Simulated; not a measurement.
# Mg2Si2Ce, a composed functional: a self-consistent calculation at fixed positions

Program: an electronic-structure code (development build), plane waves with its own PAW datasets. The cell is strained, with displaced atoms. It was generated, and needn't be a real material.

## Input

Lengths are in Å, energies in eV and positions fractional. Keys for the starting density, mixing and convergence are left out.

```yaml
crystal:
  lattice:
    - [4.174384, 0.010224, 0.012525]
    - [0.010224, 4.183133, -0.001566]
    - [0.01699, -0.002124, 5.706284]
  atoms:
    - { symbol: Mg, position: [0.996789, 0.497237, 0.491158] }
    - { symbol: Mg, position: [0.508998, 0.99523, 0.503423] }
    - { symbol: Si, position: [0.510974, 0.50949, 0.232815] }
    - { symbol: Si, position: [0.504662, 0.508098, 0.761281] }
    - { symbol: Ce, position: [0.995702, 0.993866, 0.003021] }
kpoints:
  mp_grid: { grid: [3, 3, 2], shift: [0, 0, 0] }
magnetization:
  spin_polarized: false
scf:
  occupations: { method: fermi_dirac }
hamiltonian:
  pseudopotentials: { kind: paw }
  xc:
    exchange: pbe
    correlation: pbe
    exx: { coeff: 0.341, omega: 0.252 }
basis:
  ecutwfc: 420
```

## Result

The hybrid ran on the mesh above. Its free energy and density were then corrected to a 4×4×3 mesh, by adding the change that a PBE run showed between the two meshes.

- Free energy: -11702.2987 eV per cell, -2340.4597 eV per atom (its zero depends on the PAW datasets)
- Valence electrons: 40
- k-points at the start of the run: 10
- Spin: not polarised

Electrons near each atom are the smooth valence density's integral over a sphere (radii in Å: Mg 1.40, Si 1.40, Ce 1.40). The spheres may overlap, only waves up to 11 Å⁻¹ are summed, and the values aren't ionic charges.

| Atom | Electrons |
|---|---|
| Mg 1 | 9.27 |
| Mg 2 | 9.26 |
| Si 3 | 3.40 |
| Si 4 | 3.40 |
| Ce 5 | 9.14 |

Long-wave Fourier components of the smooth valence density, as its integral over the cell times exp(-iG·r), in electrons:

| h k l | d, Å | Re | Im |
|---|---|---|---|
| 0 0 1 | 5.706 | -8.31 | -0.46 |
| 0 1 0 | 4.183 | 2.65 | 0.63 |
| 1 0 0 | 4.174 | 2.66 | 1.04 |
| 1 0 1 | 3.379 | 5.16 | -1.11 |
| 0 1 -1 | 3.375 | 5.07 | -0.34 |
| 0 1 1 | 3.372 | 5.07 | 0.59 |
| 1 0 -1 | 3.360 | 4.98 | 0.28 |
| 1 1 0 | 2.962 | -7.85 | 0.00 |
| 1 -1 0 | 2.948 | -7.85 | 0.55 |
| 0 0 2 | 2.853 | 15.8 | 0.24 |
| 1 1 1 | 2.633 | 16.7 | 0.46 |
| 1 1 -1 | 2.625 | 16.8 | 0.13 |
| 1 -1 1 | 2.624 | 16.7 | -0.43 |
| 1 -1 -1 | 2.614 | 16.7 | -0.76 |

This state isn't known to be the ground state.
